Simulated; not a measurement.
# Se4In2Tl2, r2SCAN: a self-consistent calculation at fixed positions

Program: an electronic-structure code (development build), plane waves with its own PAW datasets. The cell is a slab in vacuum. It was generated, and needn't be a real material.

## Input

Lengths are in Å, energies in eV and positions fractional. Keys for the starting density, mixing and convergence are left out.

```yaml
crystal:
  lattice:
    - [6.477898, 0.0, 0.0]
    - [-1.656099, 6.322191, 0.0]
    - [0.0, 0.0, 20.32187273]
  atoms:
    - { symbol: Se, position: [0.756278, 0.539302, 0.55051124] }
    - { symbol: Se, position: [0.248742, 0.393707, 0.41826854] }
    - { symbol: Se, position: [0.647279, 0.038057, 0.47571168] }
    - { symbol: Se, position: [0.200471, 0.127538, 0.58173146] }
    - { symbol: In, position: [0.096007, 0.901771, 0.43521705] }
    - { symbol: In, position: [0.292054, 0.651901, 0.57000198] }
    - { symbol: Tl, position: [0.851012, 0.144864, 0.56557846] }
    - { symbol: Tl, position: [0.600405, 0.389528, 0.43878244] }
kpoints:
  mp_grid: { grid: [3, 3, 1], shift: [0.0, 0.5, 0.0] }
magnetization:
  spin_polarized: false
scf:
  occupations: { method: fermi_dirac }
  lower_state_search: "off"
hamiltonian:
  pseudopotentials: { kind: paw }
  xc: r2scan
efield:
  axis: 3
  dipole_correction: true
basis:
  ecutwfc: 500
```

## Result

- Free energy: -56051.2327 eV per cell, -7006.4041 eV per atom (its zero depends on the PAW datasets)
- Energy extrapolated to zero smearing: -56051.2152 eV per cell
- Valence electrons: 116
- k-points at the start of the run: 5
- Spin: not polarised

Electrons near each atom are the smooth valence density's integral over a sphere (radii in Å: Se 1.40, In 1.40, Tl 1.40). The spheres may overlap, only waves up to 11 Å⁻¹ are summed, and the values aren't ionic charges.

| Atom | Electrons |
|---|---|
| Se 1 | 14.98 |
| Se 2 | 15.07 |
| Se 3 | 15.31 |
| Se 4 | 15.07 |
| In 5 | 11.23 |
| In 6 | 11.21 |
| Tl 7 | 11.59 |
| Tl 8 | 11.50 |

Long-wave Fourier components of the smooth valence density, as its integral over the cell times exp(-iG·r), in electrons:

| h k l | d, Å | Re | Im |
|---|---|---|---|
| 0 0 1 | 20.322 | -105 | 3.25 |
| 0 0 2 | 10.161 | 76.2 | -5.52 |
| 0 0 3 | 6.774 | -37.6 | 6.19 |
| 0 1 0 | 6.322 | -0.44 | -19.4 |
| 1 0 0 | 6.266 | 0.36 | -4.30 |
| 0 1 1 | 6.037 | -1.59 | 20.6 |
| 0 1 -1 | 6.037 | 1.18 | 13.5 |
| 1 0 1 | 5.988 | -1.62 | 5.73 |
| 1 0 -1 | 5.988 | 2.70 | -3.55 |
| 0 1 2 | 5.368 | 4.62 | -15.5 |
| 0 1 -2 | 5.368 | -0.67 | -5.82 |
| 1 0 2 | 5.334 | 1.00 | -1.06 |
| 1 0 -2 | 5.334 | -6.85 | 15.5 |
| 1 -1 0 | 5.151 | 9.96 | -1.83 |

This state isn't known to be the ground state.
